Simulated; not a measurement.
# RbClO3, PBE: a self-consistent calculation at fixed positions

Program: an electronic-structure code (development build), plane waves with its own PAW datasets. The cell is a crystal's, with a point defect. It was generated, and needn't be a real material.

## Input

Lengths are in Å, energies in eV and positions fractional. Keys for the starting density, mixing and convergence are left out.

```yaml
crystal:
  lattice:
    - [0.112997, 3.735698, 3.843318]
    - [3.690589, 0.054795, 3.90152]
    - [3.689593, 3.792903, 0.055792]
  atoms:
    - { symbol: Rb, position: [0.503533, 0.477711, 0.504826] }
    - { symbol: Cl, position: [0.959301, 0.032326, 0.022721] }
    - { symbol: O, position: [0.072524, 0.199621, 0.111432] }
    - { symbol: O, position: [0.639183, 0.144803, 0.115536] }
    - { symbol: O, position: [0.102353, 0.656803, 0.0958] }
kpoints:
  mp_grid: { grid: [4, 4, 4], shift: [0.0, 0.5, 0.0] }
magnetization:
  spin_polarized: false
scf:
  occupations: { method: fermi_dirac }
  lower_state_search: "off"
hamiltonian:
  pseudopotentials: { kind: paw }
  xc: pbe
basis:
  ecutwfc: 420
```

## Result

- Free energy: -6043.3101 eV per cell, -1208.6620 eV per atom (its zero depends on the PAW datasets)
- Energy extrapolated to zero smearing: -6043.3101 eV per cell
- Valence electrons: 34
- k-points at the start of the run: 32
- Spin: not polarised

Electrons near each atom are the smooth valence density's integral over a sphere (radii in Å: Rb 1.40, Cl 1.28, O 0.95). The spheres may overlap, only waves up to 11 Å⁻¹ are summed, and the values aren't ionic charges.

| Atom | Electrons |
|---|---|
| Rb 1 | 7.46 |
| Cl 2 | 8.72 |
| O 3 | 5.64 |
| O 4 | 6.10 |
| O 5 | 5.64 |

Long-wave Fourier components of the smooth valence density, as the integral over the cell of the density times exp(-iG·r), in electrons:

| h k l | d, Å | Re | Im |
|---|---|---|---|
| 1 1 1 | 4.401 | 2.23 | 2.88 |
| 0 0 1 | 4.314 | 10.9 | -10.3 |
| 0 1 0 | 4.312 | 0.56 | -6.57 |
| 1 0 0 | 4.223 | 4.15 | -0.33 |
| 1 1 0 | 3.843 | 10.2 | 5.66 |
| 1 0 1 | 3.736 | 13.1 | -4.06 |
| 0 1 1 | 3.631 | 6.82 | -5.19 |
| 1 2 1 | 2.680 | 2.23 | 1.29 |
| 0 1 -1 | 2.680 | 9.82 | -1.02 |
| 2 1 1 | 2.677 | 2.17 | 1.56 |
| 1 1 2 | 2.644 | 9.81 | 0.43 |
| 1 0 -1 | 2.600 | 9.44 | 2.24 |
| 1 -1 0 | 2.565 | 0.55 | 1.85 |
| 2 2 1 | 2.325 | -6.79 | 8.02 |

This state isn't known to be the ground state.
